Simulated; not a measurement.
# Cu2W2N8, a composed functional: a self-consistent calculation at fixed positions

Program: an electronic-structure code (development build), plane waves with its own PAW datasets. The cell is a known structure type with other elements put in, at an estimated volume. It was generated, and needn't be a real material.

## Input

Lengths are in Å, energies in eV and positions fractional. Keys for the starting density, mixing and convergence are left out.

```yaml
crystal:
  lattice:
    - [4.76610297, 0.0, 0.0]
    - [0.54970108, 5.90320008, 0.0]
    - [-0.12941741, -0.10562793, 5.00781213]
  atoms:
    - { symbol: Cu, position: [0.4977, 0.6621, 0.2458] }
    - { symbol: Cu, position: [0.5023, 0.3379, 0.7542] }
    - { symbol: W, position: [0.01607, 0.1769, 0.25208] }
    - { symbol: W, position: [0.98393, 0.8231, 0.74792] }
    - { symbol: "N", position: [0.2526, 0.358, 0.4232] }
    - { symbol: "N", position: [0.7474, 0.642, 0.5768] }
    - { symbol: "N", position: [0.2178, 0.888, 0.4306] }
    - { symbol: "N", position: [0.7822, 0.112, 0.5694] }
    - { symbol: "N", position: [0.7388, 0.387, 0.0941] }
    - { symbol: "N", position: [0.2612, 0.613, 0.9059] }
    - { symbol: "N", position: [0.7763, 0.904, 0.0613] }
    - { symbol: "N", position: [0.2237, 0.096, 0.9387] }
kpoints:
  mp_grid: { grid: [4, 3, 4], shift: [0.0, 0.0, 0.5] }
magnetization:
  spin_polarized: false
scf:
  occupations: { method: gaussian, width: 0.1326 }
  lower_state_search: "off"
hamiltonian:
  pseudopotentials: { kind: paw }
  xc: { exchange: r2scan, correlation: pbe }
basis:
  ecutwfc: 500
```

## Result

- Free energy: -37117.7344 eV per cell, -3093.1445 eV per atom (its zero depends on the PAW datasets)
- Energy extrapolated to zero smearing: -37117.6893 eV per cell
- Valence electrons: 106
- k-points at the start of the run: 24
- Spin: not polarised

Electrons near each atom are the smooth valence density's integral over a sphere (radii in Å: Cu 1.40, W 1.40, N 1.02). The spheres may overlap, only waves up to 11 Å⁻¹ are summed, and the values aren't ionic charges.

| Atom | Electrons |
|---|---|
| Cu 1 | 18.75 |
| Cu 2 | 18.75 |
| W 3 | 13.45 |
| W 4 | 13.45 |
| N 5 | 4.83 |
| N 6 | 4.83 |
| N 7 | 4.78 |
| N 8 | 4.78 |
| N 9 | 4.78 |
| N 10 | 4.78 |
| N 11 | 4.76 |
| N 12 | 4.76 |

Long-wave Fourier components of the smooth valence density, as its integral over the cell times exp(-iG·r), in electrons:

| h k l | d, Å | Re | Im |
|---|---|---|---|
| 0 1 0 | 5.902 | -6.34 | 0.00 |
| 0 0 1 | 5.008 | 0.30 | 0.00 |
| 1 0 0 | 4.744 | -10.5 | 0.00 |
| 1 1 0 | 3.876 | 25.6 | 0.00 |
| 0 1 -1 | 3.859 | -9.31 | 0.00 |
| 0 1 1 | 3.779 | 8.29 | 0.00 |
| 1 -1 0 | 3.542 | 27.7 | 0.00 |
| 1 0 -1 | 3.486 | 0.21 | 0.00 |
| 1 0 1 | 3.404 | -3.31 | 0.00 |
| 1 1 -1 | 3.116 | 40.3 | 0.00 |
| 1 1 1 | 3.017 | -36.6 | 0.00 |
| 0 2 0 | 2.951 | -18.5 | 0.00 |
| 1 -1 -1 | 2.899 | -34.8 | 0.00 |
| 1 -1 1 | 2.885 | 33.7 | 0.00 |

This state isn't known to be the ground state.
